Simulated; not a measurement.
# Se8Cu4Ce4, PBEsol +U: a self-consistent calculation at fixed positions

Program: an electronic-structure code (development build), plane waves with its own PAW datasets. The cell matches entry 1532580 of the Crystallography Open Database, at 1.036 times its volume per atom.

## Input

Lengths are in Å, energies in eV and positions fractional. Keys for the starting density, mixing and convergence are left out.

```yaml
crystal:
  lattice:
    - [6.84423357, 0.0, 0.0]
    - [0.0, 7.62155958, 0.0]
    - [-0.93290253, 0.0, 7.19079689]
  atoms:
    - { symbol: Se, position: [0.58427, 0.27451, 0.0001] }
    - { symbol: Se, position: [0.41573, 0.77451, 0.4999] }
    - { symbol: Se, position: [0.41573, 0.72549, 0.9999] }
    - { symbol: Se, position: [0.58427, 0.22549, 0.5001] }
    - { symbol: Se, position: [0.09708, 0.38993, 0.27863] }
    - { symbol: Se, position: [0.90292, 0.88993, 0.22137] }
    - { symbol: Se, position: [0.90292, 0.61007, 0.72137] }
    - { symbol: Se, position: [0.09708, 0.11007, 0.77863] }
    - { symbol: Cu, position: [0.0717, 0.6618, 0.0515] }
    - { symbol: Cu, position: [0.9283, 0.1618, 0.4485] }
    - { symbol: Cu, position: [0.9283, 0.3382, 0.9485] }
    - { symbol: Cu, position: [0.0717, 0.8382, 0.5515] }
    - { symbol: Ce, position: [0.30802, 0.04914, 0.1993] }
    - { symbol: Ce, position: [0.69198, 0.54914, 0.3007] }
    - { symbol: Ce, position: [0.69198, 0.95086, 0.8007] }
    - { symbol: Ce, position: [0.30802, 0.45086, 0.6993] }
kpoints:
  mp_grid: { grid: [3, 3, 3], shift: [0.0, 0.5, 0.0] }
magnetization:
  spin_polarized: true
scf:
  occupations: { method: fermi_dirac }
hamiltonian:
  pseudopotentials: { kind: paw }
  xc: pbesol
  hubbard: { projectors: atomic, sites: [{ species: Ce, l: f, u_eff: 3.18 }] }
basis:
  ecutwfc: 420
```

## Result

- Free energy: -95704.0703 eV per cell, -5981.5044 eV per atom (its zero depends on the PAW datasets)
- Energy extrapolated to zero smearing: -95704.0693 eV per cell
- Valence electrons: 252
- k-points at the start of the run: 10
- Spin: collinear

Electrons near each atom are the smooth valence density's integral over a sphere (radii in Å: Se 1.40, Cu 1.40, Ce 1.40). The spheres may overlap, only waves up to 11 Å⁻¹ are summed, and the values aren't ionic charges. The spin moments are the program's own, from other spheres that don't overlap.

| Atom | Electrons | Spin moment, μB |
|---|---|---|
| Se 1 | 15.15 | -0.01 |
| Se 2 | 15.15 | -0.01 |
| Se 3 | 15.15 | -0.01 |
| Se 4 | 15.15 | -0.01 |
| Se 5 | 15.11 | -0.01 |
| Se 6 | 15.11 | -0.01 |
| Se 7 | 15.11 | -0.01 |
| Se 8 | 15.11 | -0.01 |
| Cu 9 | 18.48 | -0.01 |
| Cu 10 | 18.48 | -0.01 |
| Cu 11 | 18.48 | -0.01 |
| Cu 12 | 18.48 | -0.01 |
| Ce 13 | 9.24 | 0.99 |
| Ce 14 | 9.24 | 0.99 |
| Ce 15 | 9.24 | 0.99 |
| Ce 16 | 9.24 | 0.99 |

Long-wave Fourier components of the smooth valence density, as its integral over the cell times exp(-iG·r), in electrons:

| h k l | d, Å | Re | Im |
|---|---|---|---|
| 1 0 0 | 6.787 | 48.1 | 0.00 |
| 0 1 1 | 5.230 | -25.3 | 0.00 |
| 0 1 -1 | 5.230 | -25.3 | 0.00 |
| 1 1 0 | 5.069 | 23.6 | 0.00 |
| 1 -1 0 | 5.069 | -23.6 | 0.00 |
| 1 1 -1 | 4.344 | -23.0 | 0.00 |
| 1 -1 -1 | 4.344 | -23.0 | 0.00 |
| 1 1 1 | 3.967 | -14.9 | 0.00 |
| 1 -1 1 | 3.967 | -14.9 | 0.00 |
| 0 2 0 | 3.811 | -46.2 | 0.00 |
| 0 0 2 | 3.595 | 34.0 | 0.00 |
| 2 0 0 | 3.394 | 60.9 | 0.00 |
| 0 2 1 | 3.367 | 15.9 | 0.00 |
| 0 2 -1 | 3.367 | -15.9 | 0.00 |

This state isn't known to be the ground state. An open f shell has many self-consistent states, and a run often ends in a higher one.
